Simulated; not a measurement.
# VO4Eu2, a composed functional: a self-consistent calculation at fixed positions

Program: an electronic-structure code (development build), plane waves with its own PAW datasets. The cell matches entry 1532250 of the Crystallography Open Database, at 1.010 times its volume per atom.

## Input

Lengths are in Å, energies in eV and positions fractional. Keys for the starting density, mixing and convergence are left out.

```yaml
crystal:
  lattice:
    - [-1.93406265, 1.93406265, 6.24870306]
    - [1.93406265, -1.93406265, 6.24870306]
    - [1.93406265, 1.93406265, -6.24870306]
  atoms:
    - { symbol: V, position: [0.0, 0.0, 0.0] }
    - { symbol: O, position: [0.5, 0.0, 0.5] }
    - { symbol: O, position: [0.0, 0.5, 0.5] }
    - { symbol: O, position: [0.146, 0.146, 0.0] }
    - { symbol: O, position: [0.854, 0.854, 0.0] }
    - { symbol: Eu, position: [0.354, 0.354, 0.0] }
    - { symbol: Eu, position: [0.646, 0.646, 0.0] }
kpoints:
  mp_grid: { grid: [5, 5, 7], shift: [0.0, 0.0, 0.5] }
magnetization:
  spin_polarized: false
scf:
  occupations: { method: methfessel_paxton, width: 0.0143 }
  lower_state_search: "off"
hamiltonian:
  pseudopotentials: { kind: paw }
  xc: { exchange: rpbe, correlation: vwn5 }
basis:
  ecutwfc: 420
```

## Result

- Free energy: -22946.2742 eV per cell, -3278.0392 eV per atom (its zero depends on the PAW datasets)
- Energy extrapolated to zero smearing: -22946.2744 eV per cell
- Valence electrons: 71
- k-points at the start of the run: 54
- Spin: not polarised

Electrons near each atom are the smooth valence density's integral over a sphere (radii in Å: V 1.40, O 0.95, Eu 1.40). The spheres may overlap, only waves up to 11 Å⁻¹ are summed, and the values aren't ionic charges.

| Atom | Electrons |
|---|---|
| V 1 | 13.89 |
| O 2 | 5.81 |
| O 3 | 5.81 |
| O 4 | 5.74 |
| O 5 | 5.74 |
| Eu 6 | 14.77 |
| Eu 7 | 14.77 |

Long-wave Fourier components of the smooth valence density, as its integral over the cell times exp(-iG·r), in electrons:

| h k l | d, Å | Re | Im |
|---|---|---|---|
| 1 1 -1 | 6.249 | 12.4 | 0.00 |
| 0 1 0 | 3.695 | 1.70 | 0.00 |
| 0 1 -1 | 3.695 | 1.70 | 0.00 |
| 1 0 0 | 3.695 | 1.70 | 0.00 |
| 1 0 -1 | 3.695 | 1.70 | 0.00 |
| 2 2 -2 | 3.124 | -7.69 | 0.00 |
| 1 2 -2 | 2.835 | 16.9 | 0.00 |
| 1 2 -1 | 2.835 | 16.9 | 0.00 |
| 2 1 -2 | 2.835 | 16.9 | 0.00 |
| 2 1 -1 | 2.835 | 16.9 | 0.00 |
| 0 0 1 | 2.735 | 25.7 | 0.00 |
| 1 -1 0 | 2.735 | 25.7 | 0.00 |
| 0 2 -1 | 2.506 | -7.21 | 0.00 |
| 1 1 0 | 2.506 | -7.21 | 0.00 |

A later search on this cell and these settings reached a state 24 meV per atom lower, so the state above isn't the ground state.
